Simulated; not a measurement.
# Ni2As4Cu2, r2SCAN +U: a self-consistent calculation at fixed positions

Program: an electronic-structure code (development build), plane waves with its own PAW datasets. The cell is a known structure type with other elements put in, at an estimated volume. It was generated, and needn't be a real material.

## Input

Lengths are in Å, energies in eV and positions fractional. Keys for the starting density, mixing and convergence are left out.

```yaml
crystal:
  lattice:
    - [3.585262, 0.0, 0.0]
    - [0.0, 3.585262, 0.0]
    - [0.0, 0.0, 9.099637]
  atoms:
    - { symbol: Ni, position: [0.25, 0.25, 0.23803] }
    - { symbol: Ni, position: [0.75, 0.75, 0.76197] }
    - { symbol: As, position: [0.75, 0.25, 0.0] }
    - { symbol: As, position: [0.25, 0.75, 0.0] }
    - { symbol: As, position: [0.75, 0.75, 0.34006] }
    - { symbol: As, position: [0.25, 0.25, 0.65994] }
    - { symbol: Cu, position: [0.75, 0.25, 0.5] }
    - { symbol: Cu, position: [0.25, 0.75, 0.5] }
kpoints:
  mp_grid: { grid: [5, 5, 2], shift: [0.5, 0.5, 0.5] }
magnetization:
  spin_polarized: false
scf:
  occupations: { method: gaussian, width: 0.0311 }
  lower_state_search: "off"
hamiltonian:
  pseudopotentials: { kind: paw }
  xc: r2scan
  hubbard:
    projectors: all-electron-ortho-atomic
    sites:
      - { species: Cu, l: d, u_eff: 1.42 }
      - { species: Ni, l: d, u_eff: 4.23 }
basis:
  ecutwfc: 500
```

## Result

- Free energy: -44404.0403 eV per cell, -5550.5050 eV per atom (its zero depends on the PAW datasets)
- Energy extrapolated to zero smearing: -44404.0387 eV per cell
- Valence electrons: 134
- k-points at the start of the run: 6
- Spin: not polarised

Electrons near each atom are the smooth valence density's integral over a sphere (radii in Å: Ni 1.38, As 1.40, Cu 1.40). The spheres may overlap, only waves up to 11 Å⁻¹ are summed, and the values aren't ionic charges.

| Atom | Electrons |
|---|---|
| Ni 1 | 17.40 |
| Ni 2 | 17.40 |
| As 3 | 14.06 |
| As 4 | 14.06 |
| As 5 | 14.40 |
| As 6 | 14.40 |
| Cu 7 | 19.24 |
| Cu 8 | 19.24 |

Eigenvalues of the Hubbard occupation matrices (for one spin):

- Ni 1 3d: 0.85 0.89 0.89 0.95 0.96
- Ni 2 3d: 0.85 0.89 0.89 0.95 0.96
- Cu 7 3d: 0.96 0.96 0.97 0.98 0.99
- Cu 8 3d: 0.96 0.96 0.97 0.98 0.99

Long-wave Fourier components of the smooth valence density, as its integral over the cell times exp(-iG·r), in electrons:

| h k l | d, Å | Re | Im |
|---|---|---|---|
| 0 0 1 | 9.100 | -21.0 | 0.00 |
| 0 0 2 | 4.550 | 16.2 | 0.00 |
| 0 1 1 | 3.336 | -10.5 | 0.00 |
| 0 1 -1 | 3.336 | 10.5 | 0.00 |
| 1 0 1 | 3.336 | -10.5 | 0.00 |
| 1 0 -1 | 3.336 | 10.5 | 0.00 |
| 0 0 3 | 3.033 | 4.63 | 0.00 |
| 0 1 2 | 2.816 | -21.4 | 0.00 |
| 0 1 -2 | 2.816 | 21.4 | 0.00 |
| 1 0 2 | 2.816 | -21.4 | 0.00 |
| 1 0 -2 | 2.816 | 21.4 | 0.00 |
| 1 1 0 | 2.535 | 1.66 | 0.00 |
| 1 -1 0 | 2.535 | -1.66 | 0.00 |
| 1 1 1 | 2.442 | -1.53 | 0.00 |

This state isn't known to be the ground state.
